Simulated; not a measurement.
# CaIr3, PBE: a self-consistent calculation at fixed positions

Program: an electronic-structure code (development build), plane waves with its own PAW datasets. The cell is a known structure type with other elements put in, at an estimated volume. It was generated, and needn't be a real material.

## Input

Lengths are in Å, energies in eV and positions fractional. Keys for the starting density, mixing and convergence are left out.

```yaml
crystal:
  lattice:
    - [4.160895, 0.0, 0.0]
    - [0.0, 4.160895, 0.0]
    - [0.0, 0.0, 4.160895]
  atoms:
    - { symbol: Ca, position: [0.0, 0.0, 0.0] }
    - { symbol: Ir, position: [0.0, 0.5, 0.5] }
    - { symbol: Ir, position: [0.5, 0.0, 0.5] }
    - { symbol: Ir, position: [0.5, 0.5, 0.0] }
kpoints:
  mp_grid: { grid: [4, 4, 4], shift: [0.5, 0.5, 0.5] }
magnetization:
  spin_polarized: false
scf:
  occupations: { method: fermi_dirac }
  lower_state_search: "off"
hamiltonian:
  pseudopotentials: { kind: paw }
  xc: pbe
basis:
  ecutwfc: 420
```

## Result

- Free energy: -37622.0483 eV per cell, -9405.5121 eV per atom (its zero depends on the PAW datasets)
- Energy extrapolated to zero smearing: -37621.9482 eV per cell
- Valence electrons: 61
- k-points at the start of the run: 4
- Spin: not polarised

Electrons near each atom are the smooth valence density's integral over a sphere (radii in Å: Ca 1.40, Ir 1.40). The spheres may overlap, only waves up to 11 Å⁻¹ are summed, and the values aren't ionic charges.

| Atom | Electrons |
|---|---|
| Ca 1 | 8.83 |
| Ir 2 | 15.72 |
| Ir 3 | 15.72 |
| Ir 4 | 15.72 |

Long-wave Fourier components of the smooth valence density, as its integral over the cell times exp(-iG·r), in electrons:

| h k l | d, Å | Re | Im |
|---|---|---|---|
| 0 0 1 | 4.161 | -5.49 | 0.00 |
| 0 1 0 | 4.161 | -5.49 | 0.00 |
| 1 0 0 | 4.161 | -5.49 | 0.00 |
| 0 1 1 | 2.942 | -4.17 | 0.00 |
| 0 1 -1 | 2.942 | -4.17 | 0.00 |
| 1 0 1 | 2.942 | -4.17 | 0.00 |
| 1 0 -1 | 2.942 | -4.17 | 0.00 |
| 1 1 0 | 2.942 | -4.17 | 0.00 |
| 1 -1 0 | 2.942 | -4.17 | 0.00 |
| 1 1 1 | 2.402 | 27.3 | 0.00 |
| 1 1 -1 | 2.402 | 27.3 | 0.00 |
| 1 -1 1 | 2.402 | 27.3 | 0.00 |
| 1 -1 -1 | 2.402 | 27.3 | 0.00 |
| 0 0 2 | 2.080 | 22.0 | 0.00 |

This state isn't known to be the ground state.
